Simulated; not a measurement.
# In2N2Ho3Lu3, a composed functional: a self-consistent calculation at fixed positions

Program: an electronic-structure code (development build), plane waves with its own PAW datasets. The cell is a stack of two films. It was generated, and needn't be a real material.

## Input

Lengths are in Å, energies in eV and positions fractional. Keys for the starting density, mixing and convergence are left out.

```yaml
crystal:
  lattice:
    - [4.704709, -0.005813, 0.007035]
    - [-0.005813, 4.756262, -0.007904]
    - [0.01487, -0.016708, 10.137529]
  atoms:
    - { symbol: In, position: [0.607217, 0.618234, 0.369005] }
    - { symbol: "N", position: [0.102341, 0.082709, 0.136917] }
    - { symbol: Ho, position: [0.099466, 0.071175, 0.346908] }
    - { symbol: Ho, position: [0.629037, 0.060446, 0.116504] }
    - { symbol: Ho, position: [0.091358, 0.581722, 0.129586] }
    - { symbol: In, position: [0.736453, 0.834236, 0.854172] }
    - { symbol: Lu, position: [0.666103, 0.334491, 0.631992] }
    - { symbol: Lu, position: [0.205459, 0.842802, 0.612318] }
    - { symbol: Lu, position: [0.181836, 0.332462, 0.852494] }
    - { symbol: "N", position: [0.186085, 0.334389, 0.631513] }
kpoints:
  mp_grid: { grid: [4, 4, 2], shift: [0.5, 0.5, 0.5] }
magnetization:
  spin_polarized: false
scf:
  occupations: { method: fermi_dirac, width: 0.0241 }
hamiltonian:
  pseudopotentials: { kind: paw }
  xc: { exchange: r2scan, correlation: pbesol }
basis:
  ecutwfc: 500
```

## Result

- Free energy: -90303.9110 eV per cell, -9030.3911 eV per atom (its zero depends on the PAW datasets)
- Energy extrapolated to zero smearing: -90303.8451 eV per cell
- Valence electrons: 174
- k-points at the start of the run: 16
- Spin: not polarised

Electrons near each atom are the smooth valence density's integral over a sphere (radii in Å: In 1.40, N 1.02, Ho 1.40, Lu 1.40). The spheres may overlap, only waves up to 11 Å⁻¹ are summed, and the values aren't ionic charges.

| Atom | Electrons |
|---|---|
| In 1 | 11.59 |
| N 2 | 4.96 |
| Ho 3 | 19.12 |
| Ho 4 | 19.05 |
| Ho 5 | 19.04 |
| In 6 | 11.61 |
| Lu 7 | 22.94 |
| Lu 8 | 22.90 |
| Lu 9 | 22.89 |
| N 10 | 4.91 |

Long-wave Fourier components of the smooth valence density, as its integral over the cell times exp(-iG·r), in electrons:

| h k l | d, Å | Re | Im |
|---|---|---|---|
| 0 0 1 | 10.137 | -3.90 | 8.68 |
| 0 0 2 | 5.069 | -14.3 | -28.3 |
| 0 1 0 | 4.756 | 6.20 | -14.1 |
| 1 0 0 | 4.705 | 16.7 | -17.8 |
| 0 1 -1 | 4.311 | -13.9 | 10.7 |
| 0 1 1 | 4.300 | 8.59 | -20.3 |
| 1 0 1 | 4.272 | 12.6 | -4.03 |
| 1 0 -1 | 4.263 | 1.24 | 9.99 |
| 0 1 -2 | 3.474 | -2.82 | 9.11 |
| 0 1 2 | 3.463 | 5.96 | 6.49 |
| 1 0 2 | 3.453 | -0.58 | 11.7 |
| 1 0 -2 | 3.443 | -12.3 | -5.44 |
| 0 0 3 | 3.379 | -0.21 | 6.51 |
| 1 -1 0 | 3.349 | -2.31 | -2.62 |

This state isn't known to be the ground state.
